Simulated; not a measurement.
# TeRb2Br6, PBE: a self-consistent calculation at fixed positions

Program: an electronic-structure code (development build), plane waves with its own PAW datasets. The cell is a known structure type with other elements put in, then strained and with its atoms displaced. It was generated, and needn't be a real material.

## Input

Lengths are in Å, energies in eV and positions fractional. Keys for the starting density, mixing and convergence are left out.

```yaml
crystal:
  lattice:
    - [0.039926, 5.101429, 5.06364]
    - [5.106423, 0.00734, 5.096227]
    - [5.121764, 5.149357, -0.008001]
  atoms:
    - { symbol: Te, position: [0.994968, 0.99841, 0.002009] }
    - { symbol: Rb, position: [0.254265, 0.249078, 0.249099] }
    - { symbol: Rb, position: [0.748028, 0.754016, 0.74399] }
    - { symbol: Br, position: [0.746642, 0.243105, 0.250063] }
    - { symbol: Br, position: [0.246376, 0.746189, 0.25165] }
    - { symbol: Br, position: [0.254494, 0.760575, 0.739461] }
    - { symbol: Br, position: [0.751435, 0.25538, 0.745317] }
    - { symbol: Br, position: [0.239508, 0.251446, 0.743839] }
    - { symbol: Br, position: [0.744228, 0.758192, 0.247627] }
kpoints:
  mp_grid: { grid: [3, 3, 3], shift: [0.0, 0.5, 0.5] }
magnetization:
  spin_polarized: false
scf:
  occupations: { method: fermi_dirac }
  lower_state_search: "off"
hamiltonian:
  pseudopotentials: { kind: paw }
  xc: pbe
basis:
  ecutwfc: 420
```

## Result

- Free energy: -30221.5619 eV per cell, -3357.9513 eV per atom (its zero depends on the PAW datasets)
- Energy extrapolated to zero smearing: -30221.5619 eV per cell
- Valence electrons: 76
- k-points at the start of the run: 14
- Spin: not polarised

Electrons near each atom are the smooth valence density's integral over a sphere (radii in Å: Te 1.40, Rb 1.40, Br 1.40). The spheres may overlap, only waves up to 11 Å⁻¹ are summed, and the values aren't ionic charges.

| Atom | Electrons |
|---|---|
| Te 1 | 14.21 |
| Rb 2 | 7.45 |
| Rb 3 | 7.45 |
| Br 4 | 6.17 |
| Br 5 | 6.15 |
| Br 6 | 6.16 |
| Br 7 | 6.15 |
| Br 8 | 6.17 |
| Br 9 | 6.18 |

Long-wave Fourier components of the smooth valence density, as its integral over the cell times exp(-iG·r), in electrons:

| h k l | d, Å | Re | Im |
|---|---|---|---|
| 0 0 1 | 5.916 | 12.5 | -0.15 |
| 1 1 1 | 5.904 | 15.0 | 0.43 |
| 0 1 0 | 5.893 | 14.2 | 0.11 |
| 1 0 0 | 5.843 | 13.1 | 0.41 |
| 1 0 1 | 5.121 | 9.94 | 1.00 |
| 0 1 1 | 5.094 | 9.95 | -0.40 |
| 1 1 0 | 5.084 | 9.90 | 0.40 |
| 1 1 2 | 3.631 | 13.1 | 0.46 |
| 0 1 -1 | 3.623 | 13.0 | 0.14 |
| 1 2 1 | 3.607 | 13.1 | 0.24 |
| 2 1 1 | 3.594 | 13.1 | -0.17 |
| 1 -1 0 | 3.592 | 13.0 | 0.71 |
| 1 0 -1 | 3.590 | 13.0 | 0.25 |
| 1 0 2 | 3.099 | 9.62 | 0.05 |

This state isn't known to be the ground state.
